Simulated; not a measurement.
# Cs2TlCl6Na, HSE06: a self-consistent calculation at fixed positions

Program: an electronic-structure code (development build), plane waves with its own PAW datasets. The cell is a known structure type with other elements put in, at an estimated volume. It was generated, and needn't be a real material.

## Input

Lengths are in Å, energies in eV and positions fractional. Keys for the starting density, mixing and convergence are left out.

```yaml
crystal:
  lattice:
    - [0.0, 5.454387, 5.454387]
    - [5.454387, 0.0, 5.454387]
    - [5.454387, 5.454387, 0.0]
  atoms:
    - { symbol: Cs, position: [0.25, 0.25, 0.25] }
    - { symbol: Cs, position: [0.75, 0.75, 0.75] }
    - { symbol: Tl, position: [0.0, 0.0, 0.0] }
    - { symbol: Cl, position: [0.7561, 0.2439, 0.2439] }
    - { symbol: Cl, position: [0.2439, 0.7561, 0.2439] }
    - { symbol: Cl, position: [0.2439, 0.7561, 0.7561] }
    - { symbol: Cl, position: [0.7561, 0.2439, 0.7561] }
    - { symbol: Cl, position: [0.2439, 0.2439, 0.7561] }
    - { symbol: Cl, position: [0.7561, 0.7561, 0.2439] }
    - { symbol: Na, position: [0.5, 0.5, 0.5] }
kpoints:
  mp_grid: { grid: [2, 2, 2], shift: [0, 0, 0] }
magnetization:
  spin_polarized: false
scf:
  occupations: { method: fermi_dirac }
hamiltonian:
  pseudopotentials: { kind: paw }
  xc: hse06
basis:
  ecutwfc: 420
```

## Result

The hybrid ran on the mesh above. Its free energy and density were then corrected to a 3×3×3 mesh, by adding the change that a PBE run showed between the two meshes.

- Free energy: -30781.8515 eV per cell, -3078.1852 eV per atom (its zero depends on the PAW datasets)
- Valence electrons: 82
- k-points at the start of the run: 3
- Spin: not polarised

Electrons near each atom are the smooth valence density's integral over a sphere (radii in Å: Cs 1.40, Tl 1.40, Cl 1.28, Na 1.40). The spheres may overlap, only waves up to 11 Å⁻¹ are summed, and the values aren't ionic charges.

| Atom | Electrons |
|---|---|
| Cs 1 | 6.68 |
| Cs 2 | 6.68 |
| Tl 3 | 11.03 |
| Cl 4 | 6.20 |
| Cl 5 | 6.20 |
| Cl 6 | 6.20 |
| Cl 7 | 6.20 |
| Cl 8 | 6.20 |
| Cl 9 | 6.20 |
| Na 10 | 8.23 |

Long-wave Fourier components of the smooth valence density, as its integral over the cell times exp(-iG·r), in electrons:

| h k l | d, Å | Re | Im |
|---|---|---|---|
| 0 0 1 | 6.298 | 4.13 | 0.00 |
| 0 1 0 | 6.298 | 4.13 | 0.00 |
| 1 0 0 | 6.298 | 4.13 | 0.00 |
| 1 1 1 | 6.298 | 4.13 | 0.00 |
| 0 1 1 | 5.454 | 17.4 | 0.00 |
| 1 0 1 | 5.454 | 17.4 | 0.00 |
| 1 1 0 | 5.454 | 17.4 | 0.00 |
| 0 1 -1 | 3.857 | 15.2 | 0.00 |
| 1 0 -1 | 3.857 | 15.2 | 0.00 |
| 1 1 2 | 3.857 | 15.2 | 0.00 |
| 1 -1 0 | 3.857 | 15.2 | 0.00 |
| 1 2 1 | 3.857 | 15.2 | 0.00 |
| 2 1 1 | 3.857 | 15.2 | 0.00 |
| 0 1 2 | 3.289 | 0.29 | 0.00 |

This state isn't known to be the ground state.
